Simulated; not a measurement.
# SrCoO3, PBEsol +U with spin-orbit coupling: a self-consistent calculation at fixed positions

Program: an electronic-structure code (development build), plane waves with its own PAW datasets. The cell is a known structure type with other elements put in, at an estimated volume. It was generated, and needn't be a real material.

## Input

Lengths are in Å, energies in eV and positions fractional. Keys for the starting density, mixing and convergence are left out.

```yaml
crystal:
  lattice:
    - [3.867688, 0.0, 0.0]
    - [0.0, 3.867688, 0.0]
    - [0.0, 0.0, 3.867688]
  atoms:
    - { symbol: Sr, position: [0.5, 0.5, 0.5] }
    - { symbol: Co, position: [0.0, 0.0, 0.0], spin: 3, spin_axis: [1.0, 0.0, 0.0] }
    - { symbol: O, position: [0.5, 0.0, 0.0] }
    - { symbol: O, position: [0.0, 0.5, 0.0] }
    - { symbol: O, position: [0.0, 0.0, 0.5] }
kpoints:
  mp_grid: { grid: [5, 5, 5], shift: [0.0, 0.0, 0.0] }
magnetization:
  noncollinear: true
  spin_orbit: true
scf:
  occupations: { method: fermi_dirac }
hamiltonian:
  pseudopotentials: { kind: paw_fr }
  xc: pbesol
  hubbard:
    projectors: all-electron-ortho-atomic
    sites: [{ species: Co, l: d, u: 4.03, j: 0.63 }]
basis:
  ecutwfc: 420
```

## Result

- Free energy: -10267.4862 eV per cell, -2053.4972 eV per atom (its zero depends on the PAW datasets)
- Energy extrapolated to zero smearing: -10267.4340 eV per cell
- Valence electrons: 45
- k-points at the start of the run: 125 (the crystal's symmetry wasn't imposed)
- Spin: spinor wavefunctions
- Total spin moment of the cell: about (2.0, 0.0, 0.0) μB

Electrons near each atom are the smooth valence density's integral over a sphere (radii in Å: Sr 1.40, Co 1.39, O 0.95). The spheres may overlap, only waves up to 11 Å⁻¹ are summed, and the values aren't ionic charges. The spin moments are the program's own, under a smooth weight round each atom that overlaps its neighbours', so an atom can show some of a neighbour's spin and they needn't add up to the total.

| Atom | Electrons | Spin moment (x, y, z), μB |
|---|---|---|
| Sr 1 | 8.00 | 0.01, 0.00, 0.00 |
| Co 2 | 17.47 | 1.85, 0.00, 0.00 |
| O 3 | 5.61 | 0.15, 0.00, 0.00 |
| O 4 | 5.60 | 0.17, 0.00, 0.00 |
| O 5 | 5.60 | 0.18, 0.00, 0.00 |

Eigenvalues of the Hubbard occupation matrices (spin and orbital together):

- Co 2 3d: 0.20 0.27 0.29 0.77 0.78 0.86 0.97 1.00 1.00 1.00

Long-wave Fourier components of the smooth valence density, as its integral over the cell times exp(-iG·r), in electrons:

| h k l | d, Å | Re | Im |
|---|---|---|---|
| 0 0 1 | 3.868 | 12.8 | 0.00 |
| 0 1 0 | 3.868 | 12.8 | 0.00 |
| 1 0 0 | 3.868 | 12.7 | 0.00 |
| 0 1 1 | 2.735 | 11.7 | 0.00 |
| 0 1 -1 | 2.735 | 11.6 | 0.00 |
| 1 0 1 | 2.735 | 11.7 | 0.00 |
| 1 0 -1 | 2.735 | 11.7 | 0.00 |
| 1 1 0 | 2.735 | 11.7 | 0.00 |
| 1 -1 0 | 2.735 | 11.7 | 0.00 |
| 1 1 1 | 2.233 | -2.88 | 0.00 |
| 1 1 -1 | 2.233 | -2.90 | 0.00 |
| 1 -1 1 | 2.233 | -2.90 | 0.00 |
| 1 -1 -1 | 2.233 | -2.88 | 0.00 |
| 0 0 2 | 1.934 | 19.8 | 0.00 |

This state isn't known to be the ground state.
